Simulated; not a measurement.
# As4Pa2, PBE0: a self-consistent calculation at fixed positions

Program: an electronic-structure code (development build), plane waves with its own PAW datasets. The cell is strained, with displaced atoms. It was generated, and needn't be a real material.

## Input

Lengths are in Å, energies in eV and positions fractional. Keys for the starting density, mixing and convergence are left out.

```yaml
crystal:
  lattice:
    - [4.079682, -0.065112, -0.007147]
    - [-0.065112, 4.039629, 0.081624]
    - [-0.014638, 0.167178, 8.443256]
  atoms:
    - { symbol: As, position: [0.000893, 0.49887, 0.328256] }
    - { symbol: As, position: [0.510401, 0.99067, 0.669047] }
    - { symbol: As, position: [0.989908, 0.993461, 0.997541] }
    - { symbol: As, position: [0.510084, 0.49041, 0.994939] }
    - { symbol: Pa, position: [0.005546, 0.51049, 0.727508] }
    - { symbol: Pa, position: [0.504939, 0.997636, 0.263358] }
kpoints:
  mp_grid: { grid: [3, 3, 1], shift: [0, 0, 0] }
magnetization:
  spin_polarized: false
scf:
  occupations: { method: cold, width: 0.1271 }
hamiltonian:
  pseudopotentials: { kind: paw }
  xc: pbe0
basis:
  ecutwfc: 420
```

## Result

The hybrid ran on the mesh above. Its free energy and density were then corrected to a 5×5×2 mesh, by adding the change that a PBE run showed between the two meshes.

- Free energy: -46724.4338 eV per cell, -7787.4056 eV per atom (its zero depends on the PAW datasets)
- Valence electrons: 86
- k-points at the start of the run: 5
- Spin: not polarised

Electrons near each atom are the smooth valence density's integral over a sphere (radii in Å: As 1.40, Pa 1.40). The spheres may overlap, only waves up to 11 Å⁻¹ are summed, and the values aren't ionic charges.

| Atom | Electrons |
|---|---|
| As 1 | 14.21 |
| As 2 | 14.23 |
| As 3 | 14.06 |
| As 4 | 14.07 |
| Pa 5 | 9.55 |
| Pa 6 | 9.54 |

Long-wave Fourier components of the smooth valence density, as its integral over the cell times exp(-iG·r), in electrons:

| h k l | d, Å | Re | Im |
|---|---|---|---|
| 0 0 1 | 8.438 | 12.2 | 0.48 |
| 0 0 2 | 4.219 | -3.41 | 0.08 |
| 1 0 0 | 4.078 | 0.03 | 2.19 |
| 0 1 0 | 4.036 | 0.00 | 0.95 |
| 0 1 1 | 3.699 | -0.77 | 6.73 |
| 1 0 -1 | 3.675 | 0.13 | 8.82 |
| 1 0 1 | 3.668 | -0.52 | -6.62 |
| 0 1 -1 | 3.585 | 1.16 | -8.09 |
| 0 1 2 | 2.976 | 0.86 | -16.2 |
| 1 0 -2 | 2.936 | -0.66 | -13.7 |
| 1 0 2 | 2.929 | 0.31 | 15.6 |
| 1 -1 0 | 2.916 | -8.63 | 0.41 |
| 0 1 -2 | 2.860 | -0.43 | 14.3 |
| 1 1 0 | 2.824 | -7.99 | 1.50 |

This state isn't known to be the ground state.
